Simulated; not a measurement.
# SSc, PBEsol: a self-consistent calculation at fixed positions

Program: an electronic-structure code (development build), plane waves with its own PAW datasets. The cell is a known structure type with other elements put in, at an estimated volume. It was generated, and needn't be a real material.

## Input

Lengths are in Å, energies in eV and positions fractional. Keys for the starting density, mixing and convergence are left out.

```yaml
crystal:
  lattice:
    - [0.0, 2.636634, 2.636634]
    - [2.636634, 0.0, 2.636634]
    - [2.636634, 2.636634, 0.0]
  atoms:
    - { symbol: S, position: [0.5, 0.5, 0.5] }
    - { symbol: Sc, position: [0.0, 0.0, 0.0] }
kpoints:
  mp_grid: { grid: [6, 6, 6], shift: [0.0, 0.0, 0.0] }
magnetization:
  spin_polarized: false
scf:
  occupations: { method: fermi_dirac }
  lower_state_search: "off"
hamiltonian:
  pseudopotentials: { kind: paw }
  xc: pbesol
basis:
  ecutwfc: 420
```

## Result

- Free energy: -3000.2500 eV per cell, -1500.1250 eV per atom (its zero depends on the PAW datasets)
- Energy extrapolated to zero smearing: -3000.2345 eV per cell
- Valence electrons: 17
- k-points at the start of the run: 16
- Spin: not polarised

Electrons near each atom are the smooth valence density's integral over a sphere (radii in Å: S 1.32, Sc 1.40). The spheres may overlap, only waves up to 11 Å⁻¹ are summed, and the values aren't ionic charges.

| Atom | Electrons |
|---|---|
| S 1 | 5.48 |
| Sc 2 | 9.62 |

Long-wave Fourier components of the smooth valence density, as its integral over the cell times exp(-iG·r), in electrons:

| h k l | d, Å | Re | Im |
|---|---|---|---|
| 1 1 1 | 3.045 | 3.69 | 0.00 |
| 0 0 1 | 3.045 | 3.69 | 0.00 |
| 0 1 0 | 3.045 | 3.69 | 0.00 |
| 1 0 0 | 3.045 | 3.69 | 0.00 |
| 0 1 1 | 2.637 | 7.64 | 0.00 |
| 1 0 1 | 2.637 | 7.64 | 0.00 |
| 1 1 0 | 2.637 | 7.64 | 0.00 |
| 1 1 2 | 1.864 | 4.22 | 0.00 |
| 1 -1 0 | 1.864 | 4.22 | 0.00 |
| 0 1 -1 | 1.864 | 4.22 | 0.00 |
| 1 0 -1 | 1.864 | 4.22 | 0.00 |
| 1 2 1 | 1.864 | 4.22 | 0.00 |
| 2 1 1 | 1.864 | 4.22 | 0.00 |
| 1 -1 1 | 1.590 | 2.68 | 0.00 |

This state isn't known to be the ground state.
